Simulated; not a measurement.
# Ru6Sb12, r2SCAN: a self-consistent calculation at fixed positions

Program: an electronic-structure code (development build), plane waves with its own PAW datasets. The cell is a slab in vacuum. It was generated, and needn't be a real material.

## Input

Lengths are in Å, energies in eV and positions fractional. Keys for the starting density, mixing and convergence are left out.

```yaml
crystal:
  lattice:
    - [3.203511, 0.0, 0.0]
    - [-0.251217, -6.530332, 0.0]
    - [0.0, 0.0, 27.454841]
  atoms:
    - { symbol: Ru, position: [0.985837, 0.010633, 0.019212] }
    - { symbol: Ru, position: [0.964057, 0.039648, 0.244001] }
    - { symbol: Ru, position: [0.009809, 0.068386, 0.469035] }
    - { symbol: Ru, position: [0.520846, 0.509769, 0.132396] }
    - { symbol: Ru, position: [0.493945, 0.552231, 0.358566] }
    - { symbol: Ru, position: [0.531168, 0.573545, 0.578706] }
    - { symbol: Sb, position: [0.02045, 0.367499, 0.06148] }
    - { symbol: Sb, position: [0.982295, 0.407201, 0.286709] }
    - { symbol: Sb, position: [0.02169, 0.45121, 0.510584] }
    - { symbol: Sb, position: [0.987286, 0.655869, 0.201159] }
    - { symbol: Sb, position: [0.99122, 0.713079, 0.429015] }
    - { symbol: Sb, position: [0.008129, 0.740327, 0.65707] }
    - { symbol: Sb, position: [0.541361, 0.171296, 0.169993] }
    - { symbol: Sb, position: [0.484537, 0.204447, 0.396611] }
    - { symbol: Sb, position: [0.519837, 0.219094, 0.621724] }
    - { symbol: Sb, position: [0.51131, 0.866215, 0.087558] }
    - { symbol: Sb, position: [0.510628, 0.911395, 0.320399] }
    - { symbol: Sb, position: [0.483761, 0.92002, 0.538558] }
kpoints:
  mp_grid: { grid: [6, 3, 1], shift: [0.5, 0.5, 0.0] }
magnetization:
  spin_polarized: false
scf:
  occupations: { method: fermi_dirac }
  lower_state_search: "off"
hamiltonian:
  pseudopotentials: { kind: paw }
  xc: r2scan
basis:
  ecutwfc: 500
```

## Result

- Free energy: -113332.2464 eV per cell, -6296.2359 eV per atom (its zero depends on the PAW datasets)
- Energy extrapolated to zero smearing: -113332.1013 eV per cell
- Valence electrons: 276
- k-points at the start of the run: 9
- Spin: not polarised

Electrons near each atom are the smooth valence density's integral over a sphere (radii in Å: Ru 1.40, Sb 1.40). The spheres may overlap, only waves up to 11 Å⁻¹ are summed, and the values aren't ionic charges.

| Atom | Electrons |
|---|---|
| Ru 1 | 14.98 |
| Ru 2 | 15.14 |
| Ru 3 | 15.27 |
| Ru 4 | 15.43 |
| Ru 5 | 15.34 |
| Ru 6 | 15.31 |
| Sb 7 | 13.12 |
| Sb 8 | 13.18 |
| Sb 9 | 13.26 |
| Sb 10 | 13.20 |
| Sb 11 | 13.23 |
| Sb 12 | 12.91 |
| Sb 13 | 13.26 |
| Sb 14 | 13.27 |
| Sb 15 | 13.03 |
| Sb 16 | 13.19 |
| Sb 17 | 13.21 |
| Sb 18 | 13.22 |

Long-wave Fourier components of the smooth valence density, as its integral over the cell times exp(-iG·r), in electrons:

| h k l | d, Å | Re | Im |
|---|---|---|---|
| 0 0 1 | 27.455 | -57.7 | -94.1 |
| 0 0 2 | 13.727 | 28.2 | -49.6 |
| 0 0 3 | 9.152 | 2.51 | -4.49 |
| 0 0 4 | 6.864 | -15.2 | -20.1 |
| 0 1 0 | 6.530 | 0.93 | 3.23 |
| 0 1 1 | 6.353 | 1.53 | -9.10 |
| 0 1 -1 | 6.353 | 17.4 | -8.74 |
| 0 1 2 | 5.897 | 12.5 | 5.67 |
| 0 1 -2 | 5.897 | 5.65 | -11.5 |
| 0 0 5 | 5.491 | 6.55 | -16.5 |
| 0 1 3 | 5.316 | 6.37 | 2.90 |
| 0 1 -3 | 5.316 | 7.07 | 3.85 |
| 0 1 4 | 4.731 | 33.6 | 1.44 |
| 0 1 -4 | 4.731 | 35.2 | -15.7 |

This state isn't known to be the ground state.
